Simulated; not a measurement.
# Li4O8Ga3, r2SCAN: a self-consistent calculation at fixed positions

Program: an electronic-structure code (development build), plane waves with its own PAW datasets. The cell is a crystal's, with a point defect. It was generated, and needn't be a real material.

## Input

Lengths are in Å, energies in eV and positions fractional. Keys for the starting density, mixing and convergence are left out.

```yaml
crystal:
  lattice:
    - [5.412791, -0.021865, 0.076525]
    - [-0.025804, 6.615598, 0.061216]
    - [0.070993, 0.048121, 4.906883]
  atoms:
    - { symbol: Li, position: [0.418416, 0.12774, 0.507816] }
    - { symbol: Li, position: [0.576781, 0.870296, 0.006744] }
    - { symbol: Li, position: [0.073479, 0.627739, 0.010368] }
    - { symbol: Li, position: [0.91893, 0.36948, 0.509637] }
    - { symbol: O, position: [0.070695, 0.112797, 0.37148] }
    - { symbol: O, position: [0.934042, 0.886431, 0.866015] }
    - { symbol: O, position: [0.432049, 0.614278, 0.872229] }
    - { symbol: O, position: [0.562196, 0.393191, 0.366083] }
    - { symbol: Ga, position: [0.913328, 0.876248, 0.495748] }
    - { symbol: Ga, position: [0.413663, 0.627509, 0.507628] }
    - { symbol: Ga, position: [0.575516, 0.365765, 0.00512] }
    - { symbol: O, position: [0.411324, 0.130819, 0.890777] }
    - { symbol: O, position: [0.59041, 0.853998, 0.388512] }
    - { symbol: O, position: [0.080457, 0.637951, 0.394375] }
    - { symbol: O, position: [0.902768, 0.363956, 0.898213] }
kpoints:
  mp_grid: { grid: [4, 3, 4], shift: [0.5, 0.0, 0.0] }
magnetization:
  spin_polarized: false
scf:
  occupations: { method: fermi_dirac }
  lower_state_search: "off"
hamiltonian:
  pseudopotentials: { kind: paw }
  xc: r2scan
basis:
  ecutwfc: 500
```

## Result

- Free energy: -16742.6081 eV per cell, -1116.1739 eV per atom (its zero depends on the PAW datasets)
- Energy extrapolated to zero smearing: -16742.4001 eV per cell
- Valence electrons: 99
- k-points at the start of the run: 24
- Spin: not polarised

Electrons near each atom are the smooth valence density's integral over a sphere (radii in Å: Li 1.40, O 0.95, Ga 1.40). The spheres may overlap, only waves up to 11 Å⁻¹ are summed, and the values aren't ionic charges.

| Atom | Electrons |
|---|---|
| Li 1 | 3.46 |
| Li 2 | 3.58 |
| Li 3 | 3.53 |
| Li 4 | 3.44 |
| O 5 | 5.49 |
| O 6 | 5.53 |
| O 7 | 5.76 |
| O 8 | 5.79 |
| Ga 9 | 13.26 |
| Ga 10 | 13.30 |
| Ga 11 | 13.29 |
| O 12 | 5.51 |
| O 13 | 5.78 |
| O 14 | 5.73 |
| O 15 | 5.54 |

Long-wave Fourier components of the smooth valence density, as its integral over the cell times exp(-iG·r), in electrons:

| h k l | d, Å | Re | Im |
|---|---|---|---|
| 0 1 0 | 6.614 | -7.77 | 8.47 |
| 1 0 0 | 5.411 | -10.0 | 5.35 |
| 0 0 1 | 4.905 | -10.7 | -0.35 |
| 1 -1 0 | 4.205 | 13.0 | -2.85 |
| 1 1 0 | 4.171 | 19.6 | 10.3 |
| 0 1 1 | 3.977 | -6.82 | -18.7 |
| 0 1 -1 | 3.904 | -6.69 | -19.1 |
| 1 0 1 | 3.687 | -8.47 | 4.45 |
| 1 0 -1 | 3.583 | -9.56 | 4.85 |
| 0 2 0 | 3.307 | -1.53 | 9.19 |
| 1 1 1 | 3.233 | -2.08 | -1.62 |
| 1 -1 1 | 3.209 | -10.4 | -14.9 |
| 1 -1 -1 | 3.177 | -8.84 | -13.5 |
| 1 1 -1 | 3.125 | -2.38 | -2.37 |

This state isn't known to be the ground state.
